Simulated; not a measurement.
# Pd3TaAg2Pt6, r2SCAN: a self-consistent calculation at fixed positions

Program: an electronic-structure code (development build), plane waves with its own PAW datasets. The cell is a stack of two films. It was generated, and needn't be a real material.

## Input

Lengths are in Å, energies in eV and positions fractional. Keys for the starting density, mixing and convergence are left out.

```yaml
crystal:
  lattice:
    - [3.919336, -0.013929, 0.026536]
    - [0.013929, -3.791789, 0.002899]
    - [0.087187, -0.009526, 12.423482]
  atoms:
    - { symbol: Pd, position: [0.655569, 0.731784, 0.076226] }
    - { symbol: Pd, position: [0.122365, 0.174432, 0.088574] }
    - { symbol: Ta, position: [0.719533, 0.201594, 0.238622] }
    - { symbol: Pd, position: [0.194875, 0.700345, 0.229552] }
    - { symbol: Ag, position: [0.606205, 0.872299, 0.553674] }
    - { symbol: Ag, position: [0.618953, 0.921778, 0.883368] }
    - { symbol: Pt, position: [0.63857, 0.449607, 0.406253] }
    - { symbol: Pt, position: [0.631686, 0.401901, 0.726004] }
    - { symbol: Pt, position: [0.150915, 0.420355, 0.563848] }
    - { symbol: Pt, position: [0.156799, 0.416215, 0.873422] }
    - { symbol: Pt, position: [0.113995, 0.891941, 0.424862] }
    - { symbol: Pt, position: [0.151227, 0.911279, 0.715896] }
kpoints:
  mp_grid: { grid: [5, 5, 2], shift: [0.5, 0.5, 0.0] }
magnetization:
  spin_polarized: false
scf:
  occupations: { method: fermi_dirac, width: 0.0744 }
  lower_state_search: "off"
hamiltonian:
  pseudopotentials: { kind: paw }
  xc: r2scan
basis:
  ecutwfc: 500
```

## Result

- Free energy: -121327.3272 eV per cell, -10110.6106 eV per atom (its zero depends on the PAW datasets)
- Energy extrapolated to zero smearing: -121327.2516 eV per cell
- Valence electrons: 213
- k-points at the start of the run: 26
- Spin: not polarised

Electrons near each atom are the smooth valence density's integral over a sphere (radii in Å: Pd 1.40, Ta 1.40, Ag 1.40, Pt 1.40). The spheres may overlap, only waves up to 11 Å⁻¹ are summed, and the values aren't ionic charges.

| Atom | Electrons |
|---|---|
| Pd 1 | 17.51 |
| Pd 2 | 17.58 |
| Ta 3 | 11.42 |
| Pd 4 | 17.72 |
| Ag 5 | 18.74 |
| Ag 6 | 18.36 |
| Pt 7 | 17.47 |
| Pt 8 | 17.18 |
| Pt 9 | 17.37 |
| Pt 10 | 17.07 |
| Pt 11 | 17.43 |
| Pt 12 | 17.19 |

Long-wave Fourier components of the smooth valence density, as its integral over the cell times exp(-iG·r), in electrons:

| h k l | d, Å | Re | Im |
|---|---|---|---|
| 0 0 1 | 12.423 | -10.3 | 7.38 |
| 0 0 2 | 6.211 | 1.77 | -6.30 |
| 0 0 3 | 4.141 | -23.7 | -9.37 |
| 1 0 0 | 3.919 | -1.86 | -5.09 |
| 0 1 0 | 3.792 | 1.42 | 14.6 |
| 1 0 1 | 3.752 | 1.16 | -6.57 |
| 1 0 -1 | 3.723 | 0.60 | 10.7 |
| 0 1 1 | 3.628 | 12.4 | -3.67 |
| 0 1 -1 | 3.625 | 0.46 | -6.06 |
| 1 0 2 | 3.335 | -9.49 | 1.65 |
| 1 0 -2 | 3.294 | 1.94 | 12.0 |
| 0 1 2 | 3.238 | 7.82 | 1.38 |
| 0 1 -2 | 3.234 | 4.22 | 9.87 |
| 0 0 4 | 3.106 | -11.0 | -1.15 |

This state isn't known to be the ground state.
